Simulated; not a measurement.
# Li2Nb2O6, a composed functional: a self-consistent calculation at fixed positions

Program: an electronic-structure code (development build), plane waves with its own PAW datasets. The cell is strained, with displaced atoms. It was generated, and needn't be a real material.

## Input

Lengths are in Å, energies in eV and positions fractional. Keys for the starting density, mixing and convergence are left out.

```yaml
crystal:
  lattice:
    - [5.024059, -0.040405, -0.100865]
    - [-2.547021, 4.553495, 0.053486]
    - [-2.61209, 1.53439, 4.557669]
  atoms:
    - { symbol: Li, position: [0.278941, 0.736491, 0.835806] }
    - { symbol: Li, position: [0.793529, 0.240763, 0.349148] }
    - { symbol: Nb, position: [0.997369, 0.017043, 0.013618] }
    - { symbol: Nb, position: [0.50304, 0.480405, 0.518498] }
    - { symbol: O, position: [0.127921, 0.250353, 0.236175] }
    - { symbol: O, position: [0.760392, 0.657297, 0.238536] }
    - { symbol: O, position: [0.350218, 0.861903, 0.251697] }
    - { symbol: O, position: [0.257507, 0.354318, 0.77548] }
    - { symbol: O, position: [0.834936, 0.741, 0.748721] }
    - { symbol: O, position: [0.611116, 0.111094, 0.767511] }
kpoints:
  mp_grid: { grid: [3, 3, 2], shift: [0, 0, 0] }
magnetization:
  spin_polarized: false
scf:
  occupations: { method: fermi_dirac }
hamiltonian:
  pseudopotentials: { kind: paw }
  xc:
    exchange: pbe
    correlation: pbe
    exx: { coeff: 0.242, omega: 0.242 }
basis:
  ecutwfc: 420
```

## Result

The hybrid ran on the mesh above. Its free energy and density were then corrected to a 5×4×4 mesh, by adding the change that a PBE run showed between the two meshes.

- Free energy: -12931.0085 eV per cell, -1293.1008 eV per atom (its zero depends on the PAW datasets)
- Valence electrons: 68
- k-points at the start of the run: 10
- Spin: not polarised

Electrons near each atom are the smooth valence density's integral over a sphere (radii in Å: Li 1.40, Nb 1.40, O 0.95). The spheres may overlap, only waves up to 11 Å⁻¹ are summed, and the values aren't ionic charges.

| Atom | Electrons |
|---|---|
| Li 1 | 3.35 |
| Li 2 | 3.07 |
| Nb 3 | 12.81 |
| Nb 4 | 12.03 |
| O 5 | 5.92 |
| O 6 | 5.86 |
| O 7 | 5.83 |
| O 8 | 5.85 |
| O 9 | 5.81 |
| O 10 | 5.94 |

Long-wave Fourier components of the smooth valence density, as its integral over the cell times exp(-iG·r), in electrons:

| h k l | d, Å | Re | Im |
|---|---|---|---|
| 0 0 1 | 4.503 | 2.13 | 0.29 |
| 0 1 0 | 4.296 | 1.03 | -1.08 |
| 1 -1 -1 | 4.247 | 0.60 | 1.90 |
| 1 0 0 | 4.111 | -0.49 | 0.12 |
| 0 1 1 | 3.766 | 17.3 | -0.73 |
| 1 0 -1 | 3.723 | 17.2 | 2.13 |
| 1 -1 0 | 3.641 | 17.5 | 1.20 |
| 1 -1 -2 | 2.731 | 9.66 | 5.98 |
| 0 1 -1 | 2.707 | 9.68 | 2.35 |
| 1 0 1 | 2.628 | 9.16 | -5.96 |
| 1 -2 -1 | 2.607 | 3.57 | 1.61 |
| 1 1 0 | 2.571 | 1.36 | -0.79 |
| 2 -1 -1 | 2.510 | 4.64 | 0.40 |
| 1 0 -2 | 2.333 | -0.25 | 1.16 |

This state isn't known to be the ground state.
